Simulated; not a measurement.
# V2Tl2Sb2, PBE: a self-consistent calculation at fixed positions

Program: an electronic-structure code (development build), plane waves with its own PAW datasets. The cell is a known structure type with other elements put in, at an estimated volume. It was generated, and needn't be a real material.

## Input

Lengths are in Å, energies in eV and positions fractional. Keys for the starting density, mixing and convergence are left out.

```yaml
crystal:
  lattice:
    - [4.298727, 0.0, 0.0]
    - [0.0, 3.752857, 0.0]
    - [0.0, 0.0, 8.995484]
  atoms:
    - { symbol: V, position: [0.0, 0.5, 0.1148] }
    - { symbol: V, position: [0.5, 0.0, 0.8852] }
    - { symbol: Tl, position: [0.0, 0.0, 0.3279] }
    - { symbol: Tl, position: [0.5, 0.5, 0.6721] }
    - { symbol: Sb, position: [0.0, 0.0, 0.9542] }
    - { symbol: Sb, position: [0.5, 0.5, 0.0458] }
kpoints:
  mp_grid: { grid: [4, 5, 2], shift: [0.5, 0.0, 0.0] }
magnetization:
  spin_polarized: false
scf:
  occupations: { method: fermi_dirac }
  lower_state_search: "off"
hamiltonian:
  pseudopotentials: { kind: paw }
  xc: pbe
basis:
  ecutwfc: 420
```

## Result

- Free energy: -41671.4195 eV per cell, -6945.2366 eV per atom (its zero depends on the PAW datasets)
- Energy extrapolated to zero smearing: -41671.2670 eV per cell
- Valence electrons: 82
- k-points at the start of the run: 12
- Spin: not polarised

Electrons near each atom are the smooth valence density's integral over a sphere (radii in Å: V 1.40, Tl 1.40, Sb 1.40). The spheres may overlap, only waves up to 11 Å⁻¹ are summed, and the values aren't ionic charges.

| Atom | Electrons |
|---|---|
| V 1 | 13.32 |
| V 2 | 13.32 |
| Tl 3 | 11.29 |
| Tl 4 | 11.29 |
| Sb 5 | 14.02 |
| Sb 6 | 14.02 |

Long-wave Fourier components of the smooth valence density, as its integral over the cell times exp(-iG·r), in electrons:

| h k l | d, Å | Re | Im |
|---|---|---|---|
| 0 0 1 | 8.995 | 34.0 | 0.00 |
| 0 0 2 | 4.498 | 11.4 | 0.00 |
| 1 0 1 | 3.879 | 0.00 | -22.3 |
| 1 0 -1 | 3.879 | 0.00 | 22.3 |
| 0 1 1 | 3.463 | 0.00 | 4.06 |
| 0 1 -1 | 3.463 | 0.00 | -4.06 |
| 1 0 2 | 3.108 | 0.00 | 4.65 |
| 1 0 -2 | 3.108 | 0.00 | -4.65 |
| 0 0 3 | 2.998 | 16.0 | 0.00 |
| 0 1 2 | 2.881 | 0.00 | 36.4 |
| 0 1 -2 | 2.881 | 0.00 | -36.4 |
| 1 1 0 | 2.827 | 13.6 | 0.00 |
| 1 -1 0 | 2.827 | 13.6 | 0.00 |
| 1 1 1 | 2.697 | -1.88 | 0.00 |

This state isn't known to be the ground state.
